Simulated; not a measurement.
# O6K4Si2, r2SCAN: a self-consistent calculation at fixed positions

Program: an electronic-structure code (development build), plane waves with its own PAW datasets. The cell is a known structure type with other elements put in, at an estimated volume. It was generated, and needn't be a real material.

## Input

Lengths are in Å, energies in eV and positions fractional. Keys for the starting density, mixing and convergence are left out.

```yaml
crystal:
  lattice:
    - [6.900154, 0.0, 0.0]
    - [3.450077, -6.027912, 0.0]
    - [0.0, 0.0, -5.455677]
  atoms:
    - { symbol: O, position: [0.421, 0.726, 0.0] }
    - { symbol: O, position: [0.579, 0.274, 0.5] }
    - { symbol: O, position: [0.853, 0.726, 0.5] }
    - { symbol: O, position: [0.147, 0.274, 0.0] }
    - { symbol: K, position: [0.503, 0.66, 0.445] }
    - { symbol: K, position: [0.497, 0.34, 0.945] }
    - { symbol: K, position: [0.837, 0.66, 0.945] }
    - { symbol: K, position: [0.163, 0.34, 0.445] }
    - { symbol: Si, position: [0.14, 0.0, 0.875] }
    - { symbol: Si, position: [0.86, 0.0, 0.375] }
    - { symbol: O, position: [0.14, 0.0, 0.5] }
    - { symbol: O, position: [0.86, 0.0, 0.0] }
kpoints:
  mp_grid: { grid: [3, 3, 4], shift: [0.0, 0.5, 0.5] }
magnetization:
  spin_polarized: false
scf:
  occupations: { method: fermi_dirac }
  lower_state_search: "off"
hamiltonian:
  pseudopotentials: { kind: paw }
  xc: r2scan
basis:
  ecutwfc: 500
```

## Result

- Free energy: -10861.5736 eV per cell, -905.1311 eV per atom (its zero depends on the PAW datasets)
- Energy extrapolated to zero smearing: -10861.5736 eV per cell
- Valence electrons: 80
- k-points at the start of the run: 8
- Spin: not polarised

Electrons near each atom are the smooth valence density's integral over a sphere (radii in Å: O 0.95, K 1.40, Si 1.40). The spheres may overlap, only waves up to 11 Å⁻¹ are summed, and the values aren't ionic charges.

| Atom | Electrons |
|---|---|
| O 1 | 5.54 |
| O 2 | 5.54 |
| O 3 | 5.54 |
| O 4 | 5.54 |
| K 5 | 7.94 |
| K 6 | 7.94 |
| K 7 | 7.94 |
| K 8 | 7.94 |
| Si 9 | 3.11 |
| Si 10 | 3.11 |
| O 11 | 5.57 |
| O 12 | 5.57 |

Long-wave Fourier components of the smooth valence density, as the integral over the cell of the density times exp(-iG·r), in electrons:

| h k l | d, Å | Re | Im |
|---|---|---|---|
| 0 1 0 | 6.028 | -2.89 | 0.00 |
| 1 0 0 | 5.989 | 0.09 | 0.00 |
| 1 1 0 | 5.989 | 0.09 | 0.00 |
| 1 0 1 | 4.033 | -1.84 | 2.58 |
| 1 0 -1 | 4.033 | 1.84 | 2.58 |
| 1 1 1 | 4.033 | -1.84 | 2.58 |
| 1 1 -1 | 4.033 | 1.84 | 2.58 |
| 1 2 0 | 3.473 | 22.6 | 0.00 |
| 1 -1 0 | 3.473 | 22.6 | 0.00 |
| 2 1 0 | 3.450 | -32.0 | 0.00 |
| 0 2 0 | 3.014 | -15.8 | 0.00 |
| 2 0 0 | 2.994 | 6.04 | 0.00 |
| 2 2 0 | 2.994 | 6.04 | 0.00 |
| 1 2 1 | 2.929 | 6.52 | 4.60 |

This state isn't known to be the ground state.
